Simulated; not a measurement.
# As2Ga2Si2, a composed functional: a self-consistent calculation at fixed positions

Program: an electronic-structure code (development build), plane waves with its own PAW datasets. The cell is a known structure type with other elements put in, at an estimated volume. It was generated, and needn't be a real material.

## Input

Lengths are in Å, energies in eV and positions fractional. Keys for the starting density, mixing and convergence are left out.

```yaml
crystal:
  lattice:
    - [3.352583, 0.0, 0.0]
    - [0.0, 3.352583, 0.0]
    - [0.0, 0.0, 8.453354]
  atoms:
    - { symbol: As, position: [0.75, 0.75, 0.73063] }
    - { symbol: As, position: [0.25, 0.25, 0.26937] }
    - { symbol: Ga, position: [0.25, 0.25, 0.9146] }
    - { symbol: Ga, position: [0.75, 0.75, 0.0854] }
    - { symbol: Si, position: [0.75, 0.75, 0.4152] }
    - { symbol: Si, position: [0.25, 0.25, 0.5848] }
kpoints:
  mp_grid: { grid: [5, 5, 2], shift: [0.0, 0.0, 0.0] }
magnetization:
  spin_polarized: false
scf:
  occupations: { method: fermi_dirac, width: 0.1139 }
  lower_state_search: "off"
hamiltonian:
  pseudopotentials: { kind: paw }
  xc: { exchange: { rpbe: 0.34, b88: 0.66 }, correlation: lyp }
basis:
  ecutwfc: 420
```

## Result

- Free energy: -18587.7137 eV per cell, -3097.9523 eV per atom (its zero depends on the PAW datasets)
- Energy extrapolated to zero smearing: -18587.6608 eV per cell
- Valence electrons: 64
- k-points at the start of the run: 12
- Spin: not polarised

Electrons near each atom are the smooth valence density's integral over a sphere (radii in Å: As 1.40, Ga 1.40, Si 1.40). The spheres may overlap, only waves up to 11 Å⁻¹ are summed, and the values aren't ionic charges.

| Atom | Electrons |
|---|---|
| As 1 | 14.13 |
| As 2 | 14.13 |
| Ga 3 | 12.03 |
| Ga 4 | 12.03 |
| Si 5 | 3.41 |
| Si 6 | 3.41 |

Long-wave Fourier components of the smooth valence density, as its integral over the cell times exp(-iG·r), in electrons:

| h k l | d, Å | Re | Im |
|---|---|---|---|
| 0 0 1 | 8.453 | 11.8 | 0.00 |
| 0 0 2 | 4.227 | -11.2 | 0.00 |
| 0 1 1 | 3.116 | -9.78 | 0.00 |
| 0 1 -1 | 3.116 | 9.78 | 0.00 |
| 1 0 1 | 3.116 | -9.78 | 0.00 |
| 1 0 -1 | 3.116 | 9.78 | 0.00 |
| 0 0 3 | 2.818 | 6.29 | 0.00 |
| 0 1 2 | 2.627 | 18.0 | 0.00 |
| 0 1 -2 | 2.627 | -18.0 | 0.00 |
| 1 0 2 | 2.627 | 18.0 | 0.00 |
| 1 0 -2 | 2.627 | -18.0 | 0.00 |
| 1 1 0 | 2.371 | -33.3 | 0.00 |
| 1 -1 0 | 2.371 | 33.3 | 0.00 |
| 1 1 1 | 2.283 | -10.7 | 0.00 |

This state isn't known to be the ground state.
